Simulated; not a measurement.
# S2TlNi2, HSE06: a self-consistent calculation at fixed positions

Program: an electronic-structure code (development build), plane waves with its own PAW datasets. The cell is a known structure type with other elements put in, at an estimated volume. It was generated, and needn't be a real material.

## Input

Lengths are in Å, energies in eV and positions fractional. Keys for the starting density, mixing and convergence are left out.

```yaml
crystal:
  lattice:
    - [0.0, 3.71764504, 0.0]
    - [3.71764504, 0.0, 0.0]
    - [1.85882202, 1.85882202, -6.4375574]
  atoms:
    - { symbol: S, position: [0.3474, 0.3474, 0.3052] }
    - { symbol: S, position: [0.6526, 0.6526, 0.6948] }
    - { symbol: Tl, position: [0.0, 0.0, 0.0] }
    - { symbol: Ni, position: [0.75, 0.25, 0.5], spin: 2.0 }
    - { symbol: Ni, position: [0.25, 0.75, 0.5], spin: 2.0 }
kpoints:
  mp_grid: { grid: [5, 5, 3], shift: [0, 0, 0] }
magnetization:
  spin_polarized: true
scf:
  occupations: { method: fermi_dirac }
hamiltonian:
  pseudopotentials: { kind: paw }
  xc: hse06
basis:
  ecutwfc: 420
```

## Result

- Free energy: -24930.0636 eV per cell, -4986.0127 eV per atom (its zero depends on the PAW datasets)
- Energy extrapolated to zero smearing: -24930.0434 eV per cell
- Valence electrons: 61
- k-points at the start of the run: 24
- Spin: collinear
- Total spin moment of the cell: about 3.0 μB

Electrons near each atom are the smooth valence density's integral over a sphere (radii in Å: S 1.32, Tl 1.40, Ni 1.38). The spheres may overlap, only waves up to 11 Å⁻¹ are summed, and the values aren't ionic charges. The spin moments are the program's own, from other spheres that don't overlap.

| Atom | Electrons | Spin moment, μB |
|---|---|---|
| S 1 | 5.60 | 0.22 |
| S 2 | 5.60 | 0.22 |
| Tl 3 | 11.22 | 0.02 |
| Ni 4 | 18.08 | 1.20 |
| Ni 5 | 18.09 | 1.20 |

Long-wave Fourier components of the smooth valence density, as its integral over the cell times exp(-iG·r), in electrons:

| h k l | d, Å | Re | Im |
|---|---|---|---|
| 0 0 1 | 6.438 | -25.9 | 0.00 |
| 0 1 1 | 3.572 | 4.21 | -0.01 |
| 1 0 1 | 3.572 | 4.21 | 0.00 |
| 0 1 0 | 3.572 | 4.20 | -0.01 |
| 1 0 0 | 3.572 | 4.21 | 0.00 |
| 0 0 2 | 3.219 | 30.9 | 0.00 |
| 0 1 -1 | 2.810 | 10.9 | 0.03 |
| 1 0 -1 | 2.810 | 10.9 | 0.00 |
| 0 1 2 | 2.810 | 10.9 | 0.03 |
| 1 0 2 | 2.810 | 10.9 | 0.00 |
| 1 1 1 | 2.629 | -15.4 | 0.03 |
| 1 -1 0 | 2.629 | -15.4 | -0.03 |
| 1 1 0 | 2.434 | 28.5 | -0.01 |
| 1 1 2 | 2.434 | 28.5 | -0.01 |

This state isn't known to be the ground state.
